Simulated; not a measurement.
# Na3SO4F, PBE: a self-consistent calculation at fixed positions

Program: an electronic-structure code (development build), plane waves with its own PAW datasets. The cell matches entry 9000296 of the Crystallography Open Database, at 0.977 times its volume per atom.

## Input

Lengths are in Å, energies in eV and positions fractional. Keys for the starting density, mixing and convergence are left out.

```yaml
crystal:
  lattice:
    - [4.807701, 0.0, 0.0]
    - [-0.151017, 4.80533, 0.0]
    - [-0.151017, -0.155839, 4.8028]
  atoms:
    - { symbol: Na, position: [0.5, 0.5, 0.0] }
    - { symbol: Na, position: [0.0, 0.5, 0.5] }
    - { symbol: Na, position: [0.5, 0.0, 0.5] }
    - { symbol: S, position: [0.496, 0.496, 0.496] }
    - { symbol: O, position: [0.315, 0.315, 0.315] }
    - { symbol: O, position: [0.671, 0.671, 0.325] }
    - { symbol: O, position: [0.325, 0.671, 0.671] }
    - { symbol: O, position: [0.671, 0.325, 0.671] }
    - { symbol: F, position: [0.0, 0.0, 0.0] }
kpoints:
  mp_grid: { grid: [4, 4, 4], shift: [0.5, 0.5, 0.5] }
magnetization:
  spin_polarized: false
scf:
  occupations: { method: fermi_dirac }
  lower_state_search: "off"
hamiltonian:
  pseudopotentials: { kind: paw }
  xc: pbe
basis:
  ecutwfc: 420
```

## Result

- Free energy: -8436.4307 eV per cell, -937.3812 eV per atom (its zero depends on the PAW datasets)
- Energy extrapolated to zero smearing: -8436.4307 eV per cell
- Valence electrons: 64
- k-points at the start of the run: 10
- Spin: not polarised

Electrons near each atom are the smooth valence density's integral over a sphere (radii in Å: Na 1.40, S 1.32, O 0.95, F 0.96). The spheres may overlap, only waves up to 11 Å⁻¹ are summed, and the values aren't ionic charges.

| Atom | Electrons |
|---|---|
| Na 1 | 9.54 |
| Na 2 | 9.54 |
| Na 3 | 9.54 |
| S 4 | 10.90 |
| O 5 | 6.06 |
| O 6 | 6.08 |
| O 7 | 6.08 |
| O 8 | 6.08 |
| F 9 | 6.63 |

Long-wave Fourier components of the smooth valence density, as the integral over the cell of the density times exp(-iG·r), in electrons:

| h k l | d, Å | Re | Im |
|---|---|---|---|
| 0 1 0 | 4.803 | -14.8 | -0.36 |
| 0 0 1 | 4.803 | -14.8 | -0.36 |
| 1 0 0 | 4.803 | -14.8 | -0.36 |
| 0 1 -1 | 3.453 | 6.09 | 0.00 |
| 1 0 -1 | 3.453 | 6.09 | 0.00 |
| 1 -1 0 | 3.453 | 6.09 | 0.00 |
| 0 1 1 | 3.342 | 5.43 | -0.13 |
| 1 0 1 | 3.342 | 5.43 | -0.13 |
| 1 1 0 | 3.342 | 5.43 | -0.13 |
| 1 1 -1 | 2.803 | 21.5 | -12.2 |
| 1 -1 1 | 2.803 | 21.5 | -12.2 |
| 1 -1 -1 | 2.803 | 21.5 | 12.2 |
| 1 1 1 | 2.687 | 20.1 | 12.2 |
| 0 2 0 | 2.401 | 15.4 | -0.43 |

This state isn't known to be the ground state.
